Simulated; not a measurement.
# O2W, r2SCAN: a self-consistent calculation at fixed positions

Program: an electronic-structure code (development build), plane waves with its own PAW datasets. The system is an isolated atom, molecule or cluster in a periodic box.

## Input

Lengths are in Å, energies in eV and positions fractional. Keys for the starting density, mixing and convergence are left out.

```yaml
crystal:
  lattice:
    - [12.203522, 0.0, 0.0]
    - [0.0, 12.203522, 0.0]
    - [0.0, 0.0, 12.203522]
  atoms:
    - { symbol: O, position: [0.5, 0.5, 0.5] }
    - { symbol: W, position: [0.444088079, 0.571950385, 0.388425097] }
    - { symbol: O, position: [0.386533095, 0.684203412, 0.449569693] }
kpoints:
  mp_grid: { grid: [1, 1, 1], shift: [0.0, 0.0, 0.0] }
magnetization:
  spin_polarized: false
scf:
  occupations: { method: gaussian, width: 0.1101 }
  lower_state_search: "off"
hamiltonian:
  pseudopotentials: { kind: paw }
  xc: r2scan
basis:
  ecutwfc: 500
```

## Result

- Free energy: -11529.3826 eV per cell, -3843.1275 eV per atom (its zero depends on the PAW datasets)
- Energy extrapolated to zero smearing: -11529.3826 eV per cell
- Valence electrons: 26
- k-points at the start of the run: 1
- Spin: not polarised

Electrons near each atom are the smooth valence density's integral over a sphere (radii in Å: O 0.95, W 1.40). The spheres may overlap, only waves up to 11 Å⁻¹ are summed, and the values aren't ionic charges.

| Atom | Electrons |
|---|---|
| O 1 | 5.64 |
| W 2 | 13.18 |
| O 3 | 5.70 |

Long-wave Fourier components of the smooth valence density, as its integral over the cell times exp(-iG·r), in electrons:

| h k l | d, Å | Re | Im |
|---|---|---|---|
| 0 0 1 | 12.204 | -21.9 | -10.1 |
| 0 1 0 | 12.204 | -20.1 | 11.2 |
| 1 0 0 | 12.204 | -22.8 | -8.41 |
| 0 1 1 | 8.629 | 22.0 | -1.53 |
| 0 1 -1 | 8.629 | 11.6 | -17.2 |
| 1 0 1 | 8.629 | 15.3 | 15.8 |
| 1 0 -1 | 8.629 | 23.1 | -1.80 |
| 1 1 0 | 8.629 | 23.5 | -3.83 |
| 1 -1 0 | 8.629 | 12.8 | 14.6 |
| 1 1 1 | 7.046 | -21.4 | -5.78 |
| 1 1 -1 | 7.046 | -18.3 | 12.4 |
| 1 -1 1 | 7.046 | -3.32 | -16.6 |
| 1 -1 -1 | 7.046 | -17.7 | -7.16 |
| 0 0 2 | 6.102 | 12.4 | 14.6 |

This state isn't known to be the ground state.
